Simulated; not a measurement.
# Cl8Ag2, a composed functional: a self-consistent calculation at fixed positions

Program: an electronic-structure code (development build), plane waves with its own PAW datasets. The cell is a known structure type with other elements put in, then strained and with its atoms displaced. It was generated, and needn't be a real material.

## Input

Lengths are in Å, energies in eV and positions fractional. Keys for the starting density, mixing and convergence are left out.

```yaml
crystal:
  lattice:
    - [0.100065, 7.069928, 0.095037]
    - [6.096441, -3.447099, -0.096176]
    - [-0.467353, 3.441327, -6.250088]
  atoms:
    - { symbol: Cl, position: [0.15463, 0.153746, 0.83075] }
    - { symbol: Cl, position: [0.81146, 0.795695, 0.100568] }
    - { symbol: Cl, position: [0.291877, 0.742268, 0.159502] }
    - { symbol: Cl, position: [0.719754, 0.233421, 0.827262] }
    - { symbol: Cl, position: [0.326735, 0.781194, 0.691132] }
    - { symbol: Cl, position: [0.208042, 0.263698, 0.318811] }
    - { symbol: Cl, position: [0.739456, 0.234233, 0.274326] }
    - { symbol: Cl, position: [0.730881, 0.729305, 0.721293] }
    - { symbol: Ag, position: [0.274957, 0.988239, 0.992828] }
    - { symbol: Ag, position: [0.729151, 0.015748, 4.5e-05] }
kpoints:
  mp_grid: { grid: [3, 3, 3], shift: [0.5, 0.0, 0.0] }
magnetization:
  spin_polarized: false
scf:
  occupations: { method: fermi_dirac }
  lower_state_search: "off"
hamiltonian:
  pseudopotentials: { kind: paw }
  xc: { exchange: r2scan, correlation: pbesol }
total_charge: -2
basis:
  ecutwfc: 500
```

## Result

- Free energy: -23912.9427 eV per cell, -2391.2943 eV per atom (its zero depends on the PAW datasets)
- Energy extrapolated to zero smearing: -23912.8645 eV per cell
- Valence electrons: 96
- k-points at the start of the run: 14
- Spin: not polarised

Electrons near each atom are the smooth valence density's integral over a sphere (radii in Å: Cl 1.28, Ag 1.40). The spheres may overlap, only waves up to 11 Å⁻¹ are summed, and the values aren't ionic charges.

| Atom | Electrons |
|---|---|
| Cl 1 | 6.31 |
| Cl 2 | 6.33 |
| Cl 3 | 6.26 |
| Cl 4 | 6.33 |
| Cl 5 | 6.30 |
| Cl 6 | 6.18 |
| Cl 7 | 6.38 |
| Cl 8 | 6.23 |
| Ag 9 | 18.19 |
| Ag 10 | 18.61 |

Long-wave Fourier components of the smooth valence density, as its integral over the cell times exp(-iG·r), in electrons:

| h k l | d, Å | Re | Im |
|---|---|---|---|
| 0 0 1 | 6.300 | 41.0 | 2.80 |
| 0 1 0 | 6.128 | 39.5 | 0.30 |
| 1 0 0 | 5.697 | -4.16 | 1.39 |
| 1 -1 1 | 5.484 | -3.30 | 1.10 |
| 1 -1 0 | 5.429 | -7.19 | 4.37 |
| 1 0 1 | 5.428 | -4.08 | 1.54 |
| 0 1 -1 | 4.563 | 37.6 | -1.14 |
| 0 1 1 | 4.240 | 28.1 | 5.15 |
| 1 0 -1 | 3.579 | -0.82 | 4.77 |
| 2 -1 1 | 3.533 | -25.6 | 1.29 |
| 1 1 0 | 3.515 | 0.97 | -4.70 |
| 1 -1 2 | 3.471 | -0.68 | 0.12 |
| 1 -1 -1 | 3.430 | -7.45 | -2.49 |
| 1 -2 1 | 3.413 | -3.38 | -1.32 |

This state isn't known to be the ground state.
